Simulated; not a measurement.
# Br2Be2Ti2, r2SCAN: a self-consistent calculation at fixed positions

Program: an electronic-structure code (development build), plane waves with its own PAW datasets. The cell is a known structure type with other elements put in, at an estimated volume. It was generated, and needn't be a real material.

## Input

Lengths are in Å, energies in eV and positions fractional. Keys for the starting density, mixing and convergence are left out.

```yaml
crystal:
  lattice:
    - [4.108831, 0.0, 0.0]
    - [0.0, 3.400196, 0.0]
    - [0.0, 0.0, 8.143563]
  atoms:
    - { symbol: Br, position: [0.0, 0.0, 0.33] }
    - { symbol: Br, position: [0.5, 0.5, 0.67] }
    - { symbol: Be, position: [0.0, 0.0, 0.95] }
    - { symbol: Be, position: [0.5, 0.5, 0.05] }
    - { symbol: Ti, position: [0.0, 0.5, 0.1] }
    - { symbol: Ti, position: [0.5, 0.0, 0.9] }
kpoints:
  mp_grid: { grid: [5, 5, 3], shift: [0.5, 0.5, 0.5] }
magnetization:
  spin_polarized: false
scf:
  occupations: { method: fermi_dirac }
  lower_state_search: "off"
hamiltonian:
  pseudopotentials: { kind: paw }
  xc: r2scan
basis:
  ecutwfc: 500
```

## Result

- Free energy: -10778.2910 eV per cell, -1796.3818 eV per atom (its zero depends on the PAW datasets)
- Energy extrapolated to zero smearing: -10778.2273 eV per cell
- Valence electrons: 42
- k-points at the start of the run: 18
- Spin: not polarised

Electrons near each atom are the smooth valence density's integral over a sphere (radii in Å: Br 1.40, Be 1.31, Ti 1.40). The spheres may overlap, only waves up to 11 Å⁻¹ are summed, and the values aren't ionic charges.

| Atom | Electrons |
|---|---|
| Br 1 | 6.15 |
| Br 2 | 6.15 |
| Be 3 | 2.66 |
| Be 4 | 2.66 |
| Ti 5 | 11.41 |
| Ti 6 | 11.41 |

Long-wave Fourier components of the smooth valence density, as its integral over the cell times exp(-iG·r), in electrons:

| h k l | d, Å | Re | Im |
|---|---|---|---|
| 0 0 1 | 8.144 | 15.2 | 0.00 |
| 0 0 2 | 4.072 | 2.97 | 0.00 |
| 1 0 1 | 3.668 | 0.00 | -16.0 |
| 1 0 -1 | 3.668 | 0.00 | 16.0 |
| 0 1 1 | 3.138 | 0.00 | 3.62 |
| 0 1 -1 | 3.138 | 0.00 | -3.62 |
| 1 0 2 | 2.892 | 0.00 | -8.46 |
| 1 0 -2 | 2.892 | 0.00 | 8.46 |
| 0 0 3 | 2.715 | 1.58 | 0.00 |
| 1 1 0 | 2.620 | -8.03 | 0.00 |
| 1 -1 0 | 2.620 | -8.03 | 0.00 |
| 0 1 2 | 2.610 | 0.00 | 16.2 |
| 0 1 -2 | 2.610 | 0.00 | -16.2 |
| 1 1 1 | 2.494 | -11.2 | 0.00 |

This state isn't known to be the ground state.
